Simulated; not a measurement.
# F14I2, r2SCAN: a self-consistent calculation at fixed positions

Program: an electronic-structure code (development build), plane waves with its own PAW datasets. The cell is a known structure type with other elements put in, at an estimated volume, with no exact symmetry. It was generated, and needn't be a real material.

## Input

Lengths are in Å, energies in eV and positions fractional. Keys for the starting density, mixing and convergence are left out.

```yaml
crystal:
  lattice:
    - [-8.77698916, -0.02647451, -0.0178389]
    - [-0.00716771, -4.46120705, 3.06876741]
    - [0.01970065, 4.50016929, 3.12505312]
  atoms:
    - { symbol: F, position: [0.929753, 0.1518, 0.340857] }
    - { symbol: F, position: [0.065857, 0.359512, 0.157388] }
    - { symbol: F, position: [0.56843, 0.663533, 0.827307] }
    - { symbol: F, position: [0.424638, 0.835558, 0.664489] }
    - { symbol: I, position: [0.012401, 0.000196, 0.006725] }
    - { symbol: I, position: [0.506835, 0.493794, 0.502341] }
    - { symbol: F, position: [0.165016, 0.924724, 0.168652] }
    - { symbol: F, position: [0.833992, 0.162103, 0.91992] }
    - { symbol: F, position: [0.329617, 0.42955, 0.663534] }
    - { symbol: F, position: [0.66351, 0.658989, 0.412084] }
    - { symbol: F, position: [0.997345, 0.313112, 0.293263] }
    - { symbol: F, position: [0.501581, 0.794691, 0.795437] }
    - { symbol: F, position: [0.885601, 0.930789, 0.249188] }
    - { symbol: F, position: [0.114977, 0.271436, 0.940158] }
    - { symbol: F, position: [0.618118, 0.439175, 0.757461] }
    - { symbol: F, position: [0.389955, 0.783417, 0.425611] }
kpoints:
  mp_grid: { grid: [2, 4, 4], shift: [0.0, 0.5, 0.0] }
magnetization:
  spin_polarized: false
scf:
  occupations: { method: fermi_dirac }
  lower_state_search: "off"
hamiltonian:
  pseudopotentials: { kind: paw }
  xc: r2scan
basis:
  ecutwfc: 500
```

## Result

- Free energy: -26250.7795 eV per cell, -1640.6737 eV per atom (its zero depends on the PAW datasets)
- Energy extrapolated to zero smearing: -26250.7502 eV per cell
- Valence electrons: 132
- k-points at the start of the run: 16
- Spin: not polarised

Electrons near each atom are the smooth valence density's integral over a sphere (radii in Å: F 0.96, I 1.40). The spheres may overlap, only waves up to 11 Å⁻¹ are summed, and the values aren't ionic charges.

| Atom | Electrons |
|---|---|
| F 1 | 8.60 |
| F 2 | 9.13 |
| F 3 | 9.67 |
| F 4 | 8.83 |
| I 5 | 17.38 |
| I 6 | 17.43 |
| F 7 | 6.91 |
| F 8 | 6.79 |
| F 9 | 6.80 |
| F 10 | 6.85 |
| F 11 | 9.29 |
| F 12 | 10.26 |
| F 13 | 7.55 |
| F 14 | 7.58 |
| F 15 | 7.59 |
| F 16 | 7.26 |

Long-wave Fourier components of the smooth valence density, as its integral over the cell times exp(-iG·r), in electrons:

| h k l | d, Å | Re | Im |
|---|---|---|---|
| 1 0 0 | 8.777 | 0.20 | -0.36 |
| 0 0 1 | 5.125 | 0.17 | -0.89 |
| 0 1 0 | 5.065 | -0.93 | 0.58 |
| 0 1 -1 | 4.480 | 36.8 | 1.08 |
| 1 0 -1 | 4.439 | 39.4 | 37.0 |
| 1 0 1 | 4.413 | 39.5 | -39.4 |
| 2 0 0 | 4.388 | 43.4 | -2.76 |
| 1 1 0 | 4.387 | 37.2 | -38.6 |
| 1 -1 0 | 4.387 | 36.1 | 35.5 |
| 1 1 -1 | 4.000 | -2.46 | -0.49 |
| 1 -1 1 | 3.981 | 0.62 | 1.80 |
| 2 0 -1 | 3.345 | -2.64 | -15.0 |
| 2 0 1 | 3.322 | 2.32 | -17.5 |
| 2 1 0 | 3.317 | -2.95 | 17.8 |

This state isn't known to be the ground state.
